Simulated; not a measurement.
# Ca2Ti2Si2O10, r2SCAN: a self-consistent calculation at fixed positions

Program: an electronic-structure code (development build), plane waves with its own PAW datasets. The cell matches entry 9001323 of the Crystallography Open Database, at 0.998 times its volume per atom.

## Input

Lengths are in Å, energies in eV and positions fractional. Keys for the starting density, mixing and convergence are left out.

```yaml
crystal:
  lattice:
    - [3.27244553, 4.34477232, 0.0]
    - [3.27244553, -4.34477232, 0.0]
    - [2.85512753, 0.0, -6.45207933]
  atoms:
    - { symbol: Ca, position: [0.1677, 0.8323, 0.25] }
    - { symbol: Ca, position: [0.8323, 0.1677, 0.75] }
    - { symbol: Ti, position: [0.5, 0.5, 0.0] }
    - { symbol: Ti, position: [0.5, 0.5, 0.5] }
    - { symbol: Si, position: [0.1828, 0.8172, 0.75] }
    - { symbol: Si, position: [0.8172, 0.1828, 0.25] }
    - { symbol: O, position: [0.5714, 0.4286, 0.75] }
    - { symbol: O, position: [0.4286, 0.5714, 0.25] }
    - { symbol: O, position: [0.2518, 0.1192, 0.5898] }
    - { symbol: O, position: [0.8808, 0.7482, 0.9102] }
    - { symbol: O, position: [0.7482, 0.8808, 0.4102] }
    - { symbol: O, position: [0.1192, 0.2518, 0.0898] }
    - { symbol: O, position: [0.3918, 0.8132, 0.8815] }
    - { symbol: O, position: [0.1868, 0.6082, 0.6185] }
    - { symbol: O, position: [0.6082, 0.1868, 0.1185] }
    - { symbol: O, position: [0.8132, 0.3918, 0.3815] }
kpoints:
  mp_grid: { grid: [4, 4, 3], shift: [0.5, 0.5, 0.5] }
magnetization:
  spin_polarized: false
scf:
  occupations: { method: fermi_dirac, width: 0.0197 }
  lower_state_search: "off"
hamiltonian:
  pseudopotentials: { kind: paw }
  xc: r2scan
basis:
  ecutwfc: 500
```

## Result

- Free energy: -15643.2448 eV per cell, -977.7028 eV per atom (its zero depends on the PAW datasets)
- Energy extrapolated to zero smearing: -15643.2448 eV per cell
- Valence electrons: 112
- k-points at the start of the run: 16
- Spin: not polarised

Electrons near each atom are the smooth valence density's integral over a sphere (radii in Å: Ca 1.40, Ti 1.40, Si 1.40, O 0.95). The spheres may overlap, only waves up to 11 Å⁻¹ are summed, and the values aren't ionic charges.

| Atom | Electrons |
|---|---|
| Ca 1 | 8.51 |
| Ca 2 | 8.51 |
| Ti 3 | 11.97 |
| Ti 4 | 11.97 |
| Si 5 | 7.17 |
| Si 6 | 7.17 |
| O 7 | 5.82 |
| O 8 | 5.82 |
| O 9 | 5.89 |
| O 10 | 5.89 |
| O 11 | 5.89 |
| O 12 | 5.89 |
| O 13 | 5.89 |
| O 14 | 5.89 |
| O 15 | 5.89 |
| O 16 | 5.89 |

Long-wave Fourier components of the smooth valence density, as its integral over the cell times exp(-iG·r), in electrons:

| h k l | d, Å | Re | Im |
|---|---|---|---|
| 0 1 0 | 4.929 | -15.8 | 0.00 |
| 1 0 0 | 4.929 | -15.8 | 0.00 |
| 0 1 1 | 4.755 | 3.05 | 0.00 |
| 1 0 1 | 4.755 | -3.05 | 0.00 |
| 1 -1 0 | 4.345 | 10.2 | 0.00 |
| 1 -1 1 | 3.604 | 0.44 | 0.00 |
| 1 -1 -1 | 3.604 | -0.44 | 0.00 |
| 0 1 -1 | 3.407 | 1.46 | 0.00 |
| 1 0 -1 | 3.407 | -1.46 | 0.00 |
| 0 1 2 | 3.239 | -27.8 | 0.00 |
| 1 0 2 | 3.239 | -27.8 | 0.00 |
| 0 0 2 | 3.226 | 0.89 | 0.00 |
| 1 1 0 | 2.993 | 28.8 | 0.00 |
| 1 1 2 | 2.841 | -7.04 | 0.00 |

This state isn't known to be the ground state.
